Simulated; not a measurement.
# Sc2P2Se2, PBE: a self-consistent calculation at fixed positions

Program: an electronic-structure code (development build), plane waves with its own PAW datasets. The cell is a known structure type with other elements put in, at an estimated volume. It was generated, and needn't be a real material.

## Input

Lengths are in Å, energies in eV and positions fractional. Keys for the starting density, mixing and convergence are left out.

```yaml
crystal:
  lattice:
    - [0.0, 0.0, 4.868258]
    - [3.495936, 0.0, 0.0]
    - [1.747968, 6.225432, -2.434129]
  atoms:
    - { symbol: Sc, position: [0.6188, 0.8812, 0.2376] }
    - { symbol: Sc, position: [0.3812, 0.1188, 0.7624] }
    - { symbol: P, position: [0.221, 0.5, 0.0] }
    - { symbol: P, position: [0.779, 0.5, 0.0] }
    - { symbol: Se, position: [0.211, 0.789, 0.422] }
    - { symbol: Se, position: [0.789, 0.211, 0.578] }
kpoints:
  mp_grid: { grid: [4, 5, 3], shift: [0.0, 0.5, 0.5] }
magnetization:
  spin_polarized: false
scf:
  occupations: { method: gaussian, width: 0.0799 }
  lower_state_search: "off"
hamiltonian:
  pseudopotentials: { kind: paw }
  xc: pbe
basis:
  ecutwfc: 420
```

## Result

- Free energy: -16726.5541 eV per cell, -2787.7590 eV per atom (its zero depends on the PAW datasets)
- Energy extrapolated to zero smearing: -16726.5471 eV per cell
- Valence electrons: 64
- k-points at the start of the run: 31
- Spin: not polarised

Electrons near each atom are the smooth valence density's integral over a sphere (radii in Å: Sc 1.40, P 1.39, Se 1.40). The spheres may overlap, only waves up to 11 Å⁻¹ are summed, and the values aren't ionic charges.

| Atom | Electrons |
|---|---|
| Sc 1 | 9.82 |
| Sc 2 | 9.82 |
| P 3 | 4.74 |
| P 4 | 4.74 |
| Se 5 | 15.07 |
| Se 6 | 15.07 |

Long-wave Fourier components of the smooth valence density, as its integral over the cell times exp(-iG·r), in electrons:

| h k l | d, Å | Re | Im |
|---|---|---|---|
| 0 0 1 | 6.225 | -16.1 | 0.00 |
| 1 0 0 | 4.534 | -4.65 | 0.00 |
| 1 0 -1 | 4.534 | -4.64 | 0.00 |
| 0 1 0 | 3.366 | 11.4 | 0.00 |
| 0 1 1 | 3.366 | 11.4 | 0.00 |
| 1 0 1 | 3.158 | -6.24 | 0.00 |
| 1 0 -2 | 3.158 | -6.24 | 0.00 |
| 0 0 2 | 3.113 | 3.26 | 0.00 |
| 1 1 0 | 2.840 | 8.43 | 0.00 |
| 1 -1 -1 | 2.840 | 8.43 | 0.00 |
| 0 1 2 | 2.674 | -23.2 | 0.00 |
| 0 1 -1 | 2.674 | -23.2 | 0.00 |
| 1 1 1 | 2.583 | -18.5 | 0.00 |
| 1 1 -1 | 2.583 | -18.5 | 0.00 |

This state isn't known to be the ground state.
